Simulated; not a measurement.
# Ni6Rh2Te6, a composed functional: a self-consistent calculation at fixed positions

Program: an electronic-structure code (development build), plane waves with its own PAW datasets. The cell is a known structure type with other elements put in, at an estimated volume. It was generated, and needn't be a real material.

## Input

Lengths are in Å, energies in eV and positions fractional. Keys for the starting density, mixing and convergence are left out.

```yaml
crystal:
  lattice:
    - [9.067275, 0.0, 0.0]
    - [-4.533638, 7.852493, 0.0]
    - [0.0, 0.0, 4.095305]
  atoms:
    - { symbol: Ni, position: [0.1701, 0.1493, 0.25] }
    - { symbol: Ni, position: [0.0208, 0.1701, 0.75] }
    - { symbol: Ni, position: [0.8507, 0.0208, 0.25] }
    - { symbol: Ni, position: [0.8299, 0.8507, 0.75] }
    - { symbol: Ni, position: [0.9792, 0.8299, 0.25] }
    - { symbol: Ni, position: [0.1493, 0.9792, 0.75] }
    - { symbol: Rh, position: [0.6667, 0.3333, 0.25] }
    - { symbol: Rh, position: [0.3334, 0.6667, 0.75] }
    - { symbol: Te, position: [0.0462, 0.357, 0.25] }
    - { symbol: Te, position: [0.6892, 0.0462, 0.75] }
    - { symbol: Te, position: [0.643, 0.6892, 0.25] }
    - { symbol: Te, position: [0.9538, 0.643, 0.75] }
    - { symbol: Te, position: [0.3108, 0.9538, 0.25] }
    - { symbol: Te, position: [0.357, 0.3108, 0.75] }
kpoints:
  mp_grid: { grid: [3, 3, 5], shift: [0.0, 0.0, 0.5] }
magnetization:
  spin_polarized: false
scf:
  occupations: { method: fermi_dirac }
  lower_state_search: "off"
hamiltonian:
  pseudopotentials: { kind: paw }
  xc: { exchange: { b88: 0.57, rpw86: 0.43 }, correlation: lyp }
basis:
  ecutwfc: 420
```

## Result

- Free energy: -90054.6294 eV per cell, -6432.4735 eV per atom (its zero depends on the PAW datasets)
- Energy extrapolated to zero smearing: -90054.3928 eV per cell
- Valence electrons: 238
- k-points at the start of the run: 15
- Spin: not polarised

Electrons near each atom are the smooth valence density's integral over a sphere (radii in Å: Ni 1.38, Rh 1.40, Te 1.40). The spheres may overlap, only waves up to 11 Å⁻¹ are summed, and the values aren't ionic charges.

| Atom | Electrons |
|---|---|
| Ni 1 | 17.96 |
| Ni 2 | 17.96 |
| Ni 3 | 17.96 |
| Ni 4 | 17.96 |
| Ni 5 | 17.96 |
| Ni 6 | 17.96 |
| Rh 7 | 15.73 |
| Rh 8 | 15.73 |
| Te 9 | 14.12 |
| Te 10 | 14.12 |
| Te 11 | 14.12 |
| Te 12 | 14.12 |
| Te 13 | 14.12 |
| Te 14 | 14.12 |

Long-wave Fourier components of the smooth valence density, as its integral over the cell times exp(-iG·r), in electrons:

| h k l | d, Å | Re | Im |
|---|---|---|---|
| 0 1 0 | 7.853 | 54.0 | 0.00 |
| 1 -1 0 | 7.853 | 54.0 | 0.00 |
| 1 0 0 | 7.853 | 54.0 | 0.00 |
| 1 -2 0 | 4.534 | 13.0 | -0.01 |
| 1 1 0 | 4.534 | 13.0 | -0.01 |
| 2 -1 0 | 4.534 | 13.0 | -0.02 |
| 0 2 0 | 3.926 | -11.5 | 0.00 |
| 2 -2 0 | 3.926 | -11.4 | 0.01 |
| 2 0 0 | 3.926 | -11.4 | 0.01 |
| 0 1 1 | 3.631 | -13.7 | 0.00 |
| 0 1 -1 | 3.631 | 13.7 | 0.00 |
| 1 -1 1 | 3.631 | -13.7 | 0.01 |
| 1 -1 -1 | 3.631 | 13.7 | -0.01 |
| 1 0 1 | 3.631 | 13.7 | -0.01 |

This state isn't known to be the ground state.
